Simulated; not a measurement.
# S8Mg2O4, a composed functional: a self-consistent calculation at fixed positions

Program: an electronic-structure code (development build), plane waves with its own PAW datasets. The cell is a known structure type with other elements put in, then strained and with its atoms displaced. It was generated, and needn't be a real material.

## Input

Lengths are in Å, energies in eV and positions fractional. Keys for the starting density, mixing and convergence are left out.

```yaml
crystal:
  lattice:
    - [-0.106808, 5.148802, 5.012669]
    - [4.970437, -0.023833, 4.929694]
    - [4.979025, 5.074415, -0.03242]
  atoms:
    - { symbol: S, position: [0.381065, 0.405981, 0.36272] }
    - { symbol: S, position: [0.403233, 0.878779, 0.853993] }
    - { symbol: S, position: [0.384547, 0.389755, 0.84705] }
    - { symbol: S, position: [0.854658, 0.406403, 0.875554] }
    - { symbol: S, position: [0.854087, 0.374961, 0.375138] }
    - { symbol: S, position: [0.854173, 0.874221, 0.883009] }
    - { symbol: S, position: [0.37093, 0.841427, 0.400068] }
    - { symbol: S, position: [0.863906, 0.882954, 0.388393] }
    - { symbol: Mg, position: [0.012823, 0.01149, 0.995028] }
    - { symbol: Mg, position: [0.243968, 0.24671, 0.264828] }
    - { symbol: O, position: [0.635864, 0.628953, 0.624999] }
    - { symbol: O, position: [0.146778, 0.626923, 0.600658] }
    - { symbol: O, position: [0.630898, 0.639493, 0.106831] }
    - { symbol: O, position: [0.64652, 0.116732, 0.608513] }
kpoints:
  mp_grid: { grid: [3, 3, 3], shift: [0.5, 0.0, 0.0] }
magnetization:
  spin_polarized: false
scf:
  occupations: { method: cold, width: 0.0568 }
  lower_state_search: "off"
hamiltonian:
  pseudopotentials: { kind: paw }
  xc: { exchange: { pbe: 0.77, slater: 0.23 }, correlation: pbe }
basis:
  ecutwfc: 420
```

## Result

- Free energy: -13185.8676 eV per cell, -941.8477 eV per atom (its zero depends on the PAW datasets)
- Energy extrapolated to zero smearing: -13185.8652 eV per cell
- Valence electrons: 92
- k-points at the start of the run: 14
- Spin: not polarised

Electrons near each atom are the smooth valence density's integral over a sphere (radii in Å: S 1.32, Mg 1.40, O 0.95). The spheres may overlap, only waves up to 11 Å⁻¹ are summed, and the values aren't ionic charges.

| Atom | Electrons |
|---|---|
| S 1 | 4.95 |
| S 2 | 4.93 |
| S 3 | 4.87 |
| S 4 | 4.93 |
| S 5 | 4.93 |
| S 6 | 4.92 |
| S 7 | 4.93 |
| S 8 | 4.93 |
| Mg 9 | 9.46 |
| Mg 10 | 9.40 |
| O 11 | 5.19 |
| O 12 | 5.20 |
| O 13 | 5.20 |
| O 14 | 5.20 |

Long-wave Fourier components of the smooth valence density, as its integral over the cell times exp(-iG·r), in electrons:

| h k l | d, Å | Re | Im |
|---|---|---|---|
| 1 0 0 | 5.928 | -0.66 | 1.02 |
| 0 0 1 | 5.814 | -1.69 | 0.07 |
| 0 1 0 | 5.798 | -0.14 | 1.12 |
| 1 1 1 | 5.762 | -0.63 | -2.68 |
| 1 0 1 | 5.123 | -0.68 | -0.01 |
| 0 1 1 | 5.026 | -0.93 | 0.37 |
| 1 1 0 | 4.986 | 1.39 | -1.70 |
| 1 -1 0 | 3.623 | 15.6 | 2.65 |
| 2 1 1 | 3.590 | 15.4 | -0.61 |
| 1 0 -1 | 3.581 | 15.4 | 2.82 |
| 0 1 -1 | 3.556 | 15.5 | -0.58 |
| 1 1 2 | 3.554 | 15.1 | -0.28 |
| 1 2 1 | 3.500 | 15.3 | -1.60 |
| 2 0 1 | 3.108 | 14.6 | 10.8 |

This state isn't known to be the ground state.
